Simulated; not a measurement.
# Y2Rh5Ge3, LDA: a self-consistent calculation at fixed positions

Program: an electronic-structure code (development build), plane waves with its own PAW datasets. The cell is a crystal's, with a point defect. It was generated, and needn't be a real material.

## Input

Lengths are in Å, energies in eV and positions fractional. Keys for the starting density, mixing and convergence are left out.

```yaml
crystal:
  lattice:
    - [0.079589, 7.972603, -0.061135]
    - [4.035174, 0.039795, -0.009516]
    - [2.04932, 2.051069, -5.137563]
  atoms:
    - { symbol: "Y", position: [0.013795, 0.974863, 0.977515] }
    - { symbol: "Y", position: [0.501191, 0.040995, 0.035345] }
    - { symbol: Rh, position: [0.178192, 0.409211, 0.249518], spin: 1.0 }
    - { symbol: Ge, position: [0.698936, 0.355417, 0.238758] }
    - { symbol: Ge, position: [0.308363, 0.652342, 0.699799] }
    - { symbol: Ge, position: [0.813083, 0.617903, 0.742501] }
    - { symbol: Rh, position: [0.384396, 0.258558, 0.468289], spin: 1.0 }
    - { symbol: Rh, position: [0.863383, 0.237754, 0.541625], spin: 1.0 }
    - { symbol: Rh, position: [0.096279, 0.772951, 0.497279], spin: 1.0 }
    - { symbol: Rh, position: [0.653569, 0.697738, 0.503094], spin: 1.0 }
kpoints:
  mp_grid: { grid: [3, 5, 4], shift: [0.0, 0.0, 0.0] }
magnetization:
  spin_polarized: true
scf:
  occupations: { method: fermi_dirac }
hamiltonian:
  pseudopotentials: { kind: paw }
  xc: lda
basis:
  ecutwfc: 420
```

## Result

- Free energy: -51535.9245 eV per cell, -5153.5925 eV per atom (its zero depends on the PAW datasets)
- Energy extrapolated to zero smearing: -51535.8250 eV per cell
- Valence electrons: 149
- k-points at the start of the run: 31
- Spin: collinear, with every site's spin moment under 0.01 μB

Electrons near each atom are the smooth valence density's integral over a sphere (radii in Å: Y 1.40, Rh 1.40, Ge 1.40). The spheres may overlap, only waves up to 11 Å⁻¹ are summed, and the values aren't ionic charges.

| Atom | Electrons |
|---|---|
| Y 1 | 8.92 |
| Y 2 | 8.91 |
| Rh 3 | 16.73 |
| Ge 4 | 13.59 |
| Ge 5 | 13.50 |
| Ge 6 | 14.39 |
| Rh 7 | 16.71 |
| Rh 8 | 16.89 |
| Rh 9 | 16.90 |
| Rh 10 | 16.78 |

Long-wave Fourier components of the smooth valence density, as its integral over the cell times exp(-iG·r), in electrons:

| h k l | d, Å | Re | Im |
|---|---|---|---|
| 1 0 0 | 7.390 | 5.54 | 2.74 |
| 1 0 1 | 5.222 | -8.15 | 3.51 |
| 0 0 1 | 5.117 | -44.1 | -2.61 |
| 0 1 1 | 3.759 | -14.4 | -1.20 |
| 0 1 0 | 3.748 | -20.6 | -0.54 |
| 2 0 1 | 3.733 | -16.2 | -5.34 |
| 2 0 0 | 3.695 | -19.4 | -1.16 |
| 1 0 -1 | 3.619 | 4.59 | -5.81 |
| 1 1 1 | 3.580 | 4.41 | 6.37 |
| 1 -1 0 | 3.520 | -0.47 | -8.59 |
| 1 1 0 | 3.189 | 3.71 | 4.00 |
| 1 -1 -1 | 3.160 | -4.99 | 0.85 |
| 2 1 1 | 2.864 | 6.60 | -1.33 |
| 2 -1 0 | 2.808 | 9.31 | 3.53 |

This state isn't known to be the ground state.
